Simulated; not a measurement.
# Li3ClGe2Tl2, r2SCAN: a self-consistent calculation at fixed positions

Program: an electronic-structure code (development build), plane waves with its own PAW datasets. The cell is a crystal's, with a point defect. It was generated, and needn't be a real material.

## Input

Lengths are in Å, energies in eV and positions fractional. Keys for the starting density, mixing and convergence are left out.

```yaml
crystal:
  lattice:
    - [-3.214643, 6.546089, 3.462784]
    - [3.216321, 0.080482, 3.303499]
    - [3.347654, 3.364976, -0.050851]
  atoms:
    - { symbol: Li, position: [0.116285, 0.341565, 0.264678] }
    - { symbol: Cl, position: [0.61633, 0.882389, 0.25778] }
    - { symbol: Li, position: [0.251234, 0.744472, 0.519637] }
    - { symbol: Li, position: [0.748131, 0.214521, 0.514977] }
    - { symbol: Ge, position: [0.995834, 0.018756, 0.000418] }
    - { symbol: Ge, position: [0.496759, 0.50702, 0.007948] }
    - { symbol: Tl, position: [0.37515, 0.144913, 0.747422] }
    - { symbol: Tl, position: [0.871948, 0.627666, 0.764599] }
kpoints:
  mp_grid: { grid: [3, 5, 5], shift: [0.0, 0.5, 0.0] }
magnetization:
  spin_polarized: false
scf:
  occupations: { method: fermi_dirac, width: 0.0358 }
  lower_state_search: "off"
hamiltonian:
  pseudopotentials: { kind: paw }
  xc: r2scan
basis:
  ecutwfc: 500
```

## Result

- Free energy: -33222.7400 eV per cell, -4152.8425 eV per atom (its zero depends on the PAW datasets)
- Energy extrapolated to zero smearing: -33222.7370 eV per cell
- Valence electrons: 70
- k-points at the start of the run: 38
- Spin: not polarised

Electrons near each atom are the smooth valence density's integral over a sphere (radii in Å: Li 1.40, Cl 1.28, Ge 1.40, Tl 1.40). The spheres may overlap, only waves up to 11 Å⁻¹ are summed, and the values aren't ionic charges.

| Atom | Electrons |
|---|---|
| Li 1 | 2.59 |
| Cl 2 | 6.29 |
| Li 3 | 2.59 |
| Li 4 | 2.58 |
| Ge 5 | 12.84 |
| Ge 6 | 12.77 |
| Tl 7 | 11.44 |
| Tl 8 | 11.42 |

Long-wave Fourier components of the smooth valence density, as its integral over the cell times exp(-iG·r), in electrons:

| h k l | d, Å | Re | Im |
|---|---|---|---|
| 1 0 0 | 7.672 | -2.98 | 2.64 |
| 1 0 1 | 4.030 | 2.57 | 3.07 |
| 0 1 0 | 3.974 | 2.07 | 0.02 |
| 0 1 1 | 3.970 | 0.94 | -2.67 |
| 0 0 1 | 3.919 | 18.2 | 10.6 |
| 1 1 1 | 3.840 | 15.9 | -12.5 |
| 2 0 0 | 3.836 | 18.2 | 11.7 |
| 1 -1 0 | 3.716 | 18.8 | -7.52 |
| 1 1 0 | 3.367 | 2.85 | -0.25 |
| 2 0 1 | 3.297 | 2.95 | -0.01 |
| 1 -1 -1 | 3.278 | 2.97 | 0.28 |
| 1 0 -1 | 3.121 | -0.58 | -1.16 |
| 2 1 1 | 3.069 | -0.86 | -1.04 |
| 2 -1 0 | 2.942 | -1.27 | -1.18 |

This state isn't known to be the ground state.
